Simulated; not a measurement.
# MgCl, B3LYP5: a self-consistent calculation at fixed positions

Program: an electronic-structure code (development build), plane waves with its own PAW datasets. The cell is a known structure type with other elements put in, at an estimated volume. It was generated, and needn't be a real material.

## Input

Lengths are in Å, energies in eV and positions fractional. Keys for the starting density, mixing and convergence are left out.

```yaml
crystal:
  lattice:
    - [3.500763, 0.0, 0.0]
    - [0.0, 3.500763, 0.0]
    - [0.0, 0.0, 3.500763]
  atoms:
    - { symbol: Mg, position: [0.0, 0.0, 0.0] }
    - { symbol: Cl, position: [0.5, 0.5, 0.5] }
kpoints:
  mp_grid: { grid: [3, 3, 3], shift: [0, 0, 0] }
magnetization:
  spin_polarized: false
scf:
  occupations: { method: gaussian, width: 0.0905 }
hamiltonian:
  pseudopotentials: { kind: paw }
  xc: b3lyp5
basis:
  ecutwfc: 420
```

## Result

The hybrid ran on the mesh above. Its free energy and density were then corrected to a 5×5×5 mesh, by adding the change that a BLYP run showed between the two meshes.

- Free energy: -3010.2394 eV per cell, -1505.1197 eV per atom (its zero depends on the PAW datasets)
- Valence electrons: 17
- k-points at the start of the run: 4
- Spin: not polarised

Electrons near each atom are the smooth valence density's integral over a sphere (radii in Å: Mg 1.40, Cl 1.28). The spheres may overlap, only waves up to 11 Å⁻¹ are summed, and the values aren't ionic charges.

| Atom | Electrons |
|---|---|
| Mg 1 | 8.70 |
| Cl 2 | 6.23 |

Long-wave Fourier components of the smooth valence density, as its integral over the cell times exp(-iG·r), in electrons:

| h k l | d, Å | Re | Im |
|---|---|---|---|
| 0 0 1 | 3.501 | 3.23 | 0.00 |
| 0 1 0 | 3.501 | 3.23 | 0.00 |
| 1 0 0 | 3.501 | 3.23 | 0.00 |
| 0 1 1 | 2.475 | 9.00 | 0.00 |
| 0 1 -1 | 2.475 | 9.00 | 0.00 |
| 1 0 1 | 2.475 | 9.00 | 0.00 |
| 1 0 -1 | 2.475 | 9.00 | 0.00 |
| 1 1 0 | 2.475 | 9.00 | 0.00 |
| 1 -1 0 | 2.475 | 9.00 | 0.00 |
| 1 1 1 | 2.021 | 4.40 | 0.00 |
| 1 1 -1 | 2.021 | 4.40 | 0.00 |
| 1 -1 1 | 2.021 | 4.40 | 0.00 |
| 1 -1 -1 | 2.021 | 4.40 | 0.00 |
| 0 0 2 | 1.750 | 6.01 | 0.00 |

This state isn't known to be the ground state.
